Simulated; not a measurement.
# S4Na8, r2SCAN: a self-consistent calculation at fixed positions

Program: an electronic-structure code (development build), plane waves with its own PAW datasets. The cell is strained, with displaced atoms. It was generated, and needn't be a real material.

## Input

Lengths are in Å, energies in eV and positions fractional. Keys for the starting density, mixing and convergence are left out.

```yaml
crystal:
  lattice:
    - [6.826622, -0.001981, -0.001502]
    - [-0.001217, 4.190165, 0.001007]
    - [-0.001797, 0.001961, 8.16078]
  atoms:
    - { symbol: S, position: [0.254497, 0.215256, 0.89698] }
    - { symbol: S, position: [0.266254, 0.741142, 0.397006] }
    - { symbol: S, position: [0.745467, 0.212496, 0.610326] }
    - { symbol: S, position: [0.744939, 0.735277, 0.09535] }
    - { symbol: Na, position: [0.159206, 0.252067, 0.564744] }
    - { symbol: Na, position: [0.346219, 0.716871, 0.072187] }
    - { symbol: Na, position: [0.645525, 0.283159, 0.914531] }
    - { symbol: Na, position: [0.832383, 0.737532, 0.407098] }
    - { symbol: Na, position: [0.01395, 0.23997, 0.193728] }
    - { symbol: Na, position: [0.472996, 0.741704, 0.690926] }
    - { symbol: Na, position: [0.521594, 0.243656, 0.326419] }
    - { symbol: Na, position: [0.969482, 0.79436, 0.813697] }
kpoints:
  mp_grid: { grid: [3, 4, 3], shift: [0.5, 0.5, 0.5] }
magnetization:
  spin_polarized: false
scf:
  occupations: { method: fermi_dirac, width: 0.0408 }
  lower_state_search: "off"
hamiltonian:
  pseudopotentials: { kind: paw }
  xc: r2scan
basis:
  ecutwfc: 500
```

## Result

- Free energy: -15546.4386 eV per cell, -1295.5366 eV per atom (its zero depends on the PAW datasets)
- Energy extrapolated to zero smearing: -15546.4386 eV per cell
- Valence electrons: 96
- k-points at the start of the run: 18
- Spin: not polarised

Electrons near each atom are the smooth valence density's integral over a sphere (radii in Å: S 1.32, Na 1.40). The spheres may overlap, only waves up to 11 Å⁻¹ are summed, and the values aren't ionic charges.

| Atom | Electrons |
|---|---|
| S 1 | 5.38 |
| S 2 | 5.38 |
| S 3 | 5.38 |
| S 4 | 5.39 |
| Na 5 | 8.43 |
| Na 6 | 8.46 |
| Na 7 | 8.50 |
| Na 8 | 8.40 |
| Na 9 | 8.25 |
| Na 10 | 8.30 |
| Na 11 | 8.31 |
| Na 12 | 8.30 |

Long-wave Fourier components of the smooth valence density, as its integral over the cell times exp(-iG·r), in electrons:

| h k l | d, Å | Re | Im |
|---|---|---|---|
| 0 0 1 | 8.161 | -0.36 | -0.01 |
| 1 0 0 | 6.827 | -2.22 | 0.55 |
| 1 0 -1 | 5.237 | -3.05 | 1.78 |
| 1 0 1 | 5.235 | -2.71 | -0.78 |
| 0 1 0 | 4.190 | -0.04 | -0.10 |
| 0 0 2 | 4.080 | 0.21 | 3.68 |
| 0 1 1 | 3.728 | -5.00 | 4.15 |
| 0 1 -1 | 3.727 | 2.45 | -0.55 |
| 1 -1 0 | 3.572 | 4.53 | 0.62 |
| 1 1 0 | 3.570 | 3.13 | -0.62 |
| 1 0 -2 | 3.503 | 7.28 | -1.67 |
| 1 0 2 | 3.502 | -10.8 | -3.75 |
| 2 0 0 | 3.413 | 2.64 | 1.76 |
| 1 -1 -1 | 3.273 | -7.00 | -2.44 |

This state isn't known to be the ground state.
